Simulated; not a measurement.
# SrF6Cr, r2SCAN: a self-consistent calculation at fixed positions

Program: an electronic-structure code (development build), plane waves with its own PAW datasets. The cell is disordered. It was generated, and needn't be a real material.

## Input

Lengths are in Å, energies in eV and positions fractional. Keys for the starting density, mixing and convergence are left out.

```yaml
crystal:
  lattice:
    - [4.235492, -1.010658, 0.158581]
    - [0.552615, 4.459975, -0.143879]
    - [-0.406979, 0.86456, 5.828353]
  atoms:
    - { symbol: Sr, position: [0.823721, 0.563846, 0.711027] }
    - { symbol: F, position: [0.367458, 0.633325, 0.010231] }
    - { symbol: F, position: [0.596296, 0.13552, 0.409098] }
    - { symbol: F, position: [0.1739, 0.181758, 0.508557] }
    - { symbol: F, position: [0.923013, 0.430534, 0.268291] }
    - { symbol: F, position: [0.3715, 0.958648, 0.737384] }
    - { symbol: F, position: [0.749624, 0.860245, 0.253102] }
    - { symbol: Cr, position: [0.219127, 0.104859, 0.092603] }
kpoints:
  mp_grid: { grid: [4, 4, 3], shift: [0.5, 0.0, 0.0] }
magnetization:
  spin_polarized: false
scf:
  occupations: { method: fermi_dirac }
  lower_state_search: "off"
hamiltonian:
  pseudopotentials: { kind: paw }
  xc: r2scan
basis:
  ecutwfc: 500
```

## Result

- Free energy: -11787.9146 eV per cell, -1473.4893 eV per atom (its zero depends on the PAW datasets)
- Energy extrapolated to zero smearing: -11787.8036 eV per cell
- Valence electrons: 66
- k-points at the start of the run: 24
- Spin: not polarised

Electrons near each atom are the smooth valence density's integral over a sphere (radii in Å: Sr 1.40, F 0.96, Cr 1.40). The spheres may overlap, only waves up to 11 Å⁻¹ are summed, and the values aren't ionic charges.

| Atom | Electrons |
|---|---|
| Sr 1 | 7.85 |
| F 2 | 6.67 |
| F 3 | 6.60 |
| F 4 | 6.59 |
| F 5 | 6.59 |
| F 6 | 6.65 |
| F 7 | 6.58 |
| Cr 8 | 12.39 |

Long-wave Fourier components of the smooth valence density, as its integral over the cell times exp(-iG·r), in electrons:

| h k l | d, Å | Re | Im |
|---|---|---|---|
| 0 0 1 | 5.865 | 1.26 | -9.65 |
| 0 1 0 | 4.446 | 9.62 | -6.15 |
| 1 0 0 | 4.324 | -0.35 | -7.16 |
| 0 1 1 | 3.725 | -8.66 | 4.18 |
| 1 0 -1 | 3.573 | -6.38 | -6.69 |
| 1 0 1 | 3.394 | 2.74 | -16.2 |
| 0 1 -1 | 3.386 | 4.77 | 11.2 |
| 1 -1 0 | 3.278 | 0.36 | -6.36 |
| 1 -1 -1 | 3.011 | -1.54 | 6.96 |
| 1 1 0 | 2.948 | -16.1 | -15.6 |
| 0 0 2 | 2.932 | -3.37 | -6.24 |
| 1 -1 1 | 2.732 | 11.2 | -1.76 |
| 1 1 1 | 2.665 | 11.7 | -1.87 |
| 1 1 -1 | 2.604 | 1.82 | -8.69 |

This state isn't known to be the ground state.
